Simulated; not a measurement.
# S6PdTa2, r2SCAN: a self-consistent calculation at fixed positions

Program: an electronic-structure code (development build), plane waves with its own PAW datasets. The cell is strained, with displaced atoms. It was generated, and needn't be a real material.

## Input

Lengths are in Å, energies in eV and positions fractional. Keys for the starting density, mixing and convergence are left out.

```yaml
crystal:
  lattice:
    - [-0.020304, 3.304277, 0.056703]
    - [6.060134, -1.68871, -0.335766]
    - [-1.155795, 1.506168, -9.18647]
  atoms:
    - { symbol: S, position: [0.945433, 0.77551, 0.764833] }
    - { symbol: S, position: [0.065106, 0.237069, 0.245099] }
    - { symbol: Pd, position: [0.982736, 0.0054, 0.000464] }
    - { symbol: S, position: [0.76279, 0.721903, 0.127433] }
    - { symbol: S, position: [0.281915, 0.294575, 0.898076] }
    - { symbol: Ta, position: [0.301033, 0.929356, 0.318304] }
    - { symbol: Ta, position: [0.690791, 0.066646, 0.732642] }
    - { symbol: S, position: [0.289367, 0.210853, 0.533271] }
    - { symbol: S, position: [0.665251, 0.805391, 0.443871] }
kpoints:
  mp_grid: { grid: [6, 3, 2], shift: [0.0, 0.0, 0.0] }
magnetization:
  spin_polarized: false
scf:
  occupations: { method: cold, width: 0.0541 }
  lower_state_search: "off"
hamiltonian:
  pseudopotentials: { kind: paw }
  xc: r2scan
basis:
  ecutwfc: 500
```

## Result

- Free energy: -32314.3683 eV per cell, -3590.4854 eV per atom (its zero depends on the PAW datasets)
- Energy extrapolated to zero smearing: -32314.3683 eV per cell
- Valence electrons: 80
- k-points at the start of the run: 20
- Spin: not polarised

Electrons near each atom are the smooth valence density's integral over a sphere (radii in Å: S 1.32, Pd 1.40, Ta 1.40). The spheres may overlap, only waves up to 11 Å⁻¹ are summed, and the values aren't ionic charges.

| Atom | Electrons |
|---|---|
| S 1 | 5.43 |
| S 2 | 5.26 |
| Pd 3 | 17.79 |
| S 4 | 5.48 |
| S 5 | 5.62 |
| Ta 6 | 11.51 |
| Ta 7 | 11.10 |
| S 8 | 5.35 |
| S 9 | 5.83 |

Long-wave Fourier components of the smooth valence density, as its integral over the cell times exp(-iG·r), in electrons:

| h k l | d, Å | Re | Im |
|---|---|---|---|
| 0 0 1 | 9.257 | 9.22 | -0.53 |
| 0 1 0 | 6.041 | 37.0 | -0.41 |
| 0 1 -1 | 5.238 | -0.62 | -2.32 |
| 0 1 1 | 4.898 | 13.5 | -0.92 |
| 0 0 2 | 4.629 | -0.64 | 6.35 |
| 0 1 -2 | 3.811 | 3.03 | -5.34 |
| 0 1 2 | 3.551 | 1.13 | 2.92 |
| 1 -1 0 | 3.158 | 15.0 | 1.96 |
| 1 0 0 | 3.155 | 10.1 | 0.76 |
| 1 -1 1 | 3.145 | 10.6 | 1.15 |
| 1 0 1 | 3.102 | 6.04 | 2.85 |
| 0 0 3 | 3.086 | 12.9 | -4.47 |
| 0 2 0 | 3.021 | 6.14 | 0.84 |
| 0 2 -1 | 2.936 | 2.15 | -3.48 |

This state isn't known to be the ground state.
